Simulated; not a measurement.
# Fe4Be8, r2SCAN +U: a self-consistent calculation at fixed positions

Program: an electronic-structure code (development build), plane waves with its own PAW datasets. The cell is a crystal's, with a point defect. It was generated, and needn't be a real material.

## Input

Lengths are in Å, energies in eV and positions fractional. Keys for the starting density, mixing and convergence are left out.

```yaml
crystal:
  lattice:
    - [4.276618, -0.013497, 0.012077]
    - [-2.149997, 3.694852, -0.004058]
    - [0.01965, 0.00372, 6.938877]
  atoms:
    - { symbol: Fe, position: [0.866468, 0.671597, 0.227566] }
    - { symbol: Be, position: [0.188711, 0.872003, 0.735026] }
    - { symbol: Be, position: [0.327642, 0.201978, 0.270838] }
    - { symbol: Be, position: [0.176741, 0.334338, 0.745321] }
    - { symbol: Be, position: [0.804514, 0.145529, 0.247055] }
    - { symbol: Be, position: [0.668134, 0.831493, 0.73241] }
    - { symbol: Be, position: [0.996976, 0.031151, 0.019848] }
    - { symbol: Be, position: [0.998193, 0.98885, 0.495528] }
    - { symbol: Be, position: [0.345378, 0.667482, 0.063656] }
    - { symbol: Fe, position: [0.674271, 0.331994, 0.558753] }
    - { symbol: Fe, position: [0.337836, 0.673409, 0.432024] }
    - { symbol: Fe, position: [0.653869, 0.323108, 0.925818] }
kpoints:
  mp_grid: { grid: [5, 5, 3], shift: [0.0, 0.0, 0.0] }
magnetization:
  spin_polarized: false
scf:
  occupations: { method: fermi_dirac }
  lower_state_search: "off"
hamiltonian:
  pseudopotentials: { kind: paw }
  xc: r2scan
  hubbard:
    projectors: all-electron-ortho-atomic
    sites: [{ species: Fe, l: d, u_eff: 2.62 }]
basis:
  ecutwfc: 500
```

## Result

- Free energy: -18677.8007 eV per cell, -1556.4834 eV per atom (its zero depends on the PAW datasets)
- Energy extrapolated to zero smearing: -18677.6711 eV per cell
- Valence electrons: 80
- k-points at the start of the run: 38
- Spin: not polarised

Electrons near each atom are the smooth valence density's integral over a sphere (radii in Å: Fe 1.40, Be 1.31). The spheres may overlap, only waves up to 11 Å⁻¹ are summed, and the values aren't ionic charges.

| Atom | Electrons |
|---|---|
| Fe 1 | 16.52 |
| Be 2 | 2.43 |
| Be 3 | 2.66 |
| Be 4 | 2.41 |
| Be 5 | 2.66 |
| Be 6 | 2.42 |
| Be 7 | 2.57 |
| Be 8 | 2.63 |
| Be 9 | 1.94 |
| Fe 10 | 15.99 |
| Fe 11 | 16.00 |
| Fe 12 | 15.86 |

Eigenvalues of the Hubbard occupation matrices (for one spin):

- Fe 1 3d: 0.61 0.68 0.75 0.80 0.86
- Fe 10 3d: 0.55 0.66 0.74 0.80 0.84
- Fe 11 3d: 0.61 0.63 0.66 0.82 0.87
- Fe 12 3d: 0.50 0.65 0.79 0.84 0.84

Long-wave Fourier components of the smooth valence density, as its integral over the cell times exp(-iG·r), in electrons:

| h k l | d, Å | Re | Im |
|---|---|---|---|
| 0 0 1 | 6.939 | -11.2 | -8.16 |
| 1 -1 0 | 3.710 | -13.0 | -21.1 |
| 1 0 0 | 3.689 | -9.61 | 18.9 |
| 0 1 0 | 3.688 | -20.8 | -0.28 |
| 0 0 2 | 3.469 | 10.7 | 6.52 |
| 1 -1 1 | 3.278 | 7.88 | -16.3 |
| 1 -1 -1 | 3.266 | 5.49 | -4.03 |
| 1 0 1 | 3.265 | 2.49 | -1.02 |
| 0 1 1 | 3.258 | 26.5 | -4.52 |
| 0 1 -1 | 3.255 | -17.4 | -11.0 |
| 1 0 -1 | 3.250 | 8.67 | 19.1 |
| 1 -1 2 | 2.539 | -21.3 | -1.85 |
| 1 0 2 | 2.534 | -8.62 | -8.73 |
| 1 -1 -2 | 2.529 | -6.12 | 8.43 |

This state isn't known to be the ground state.
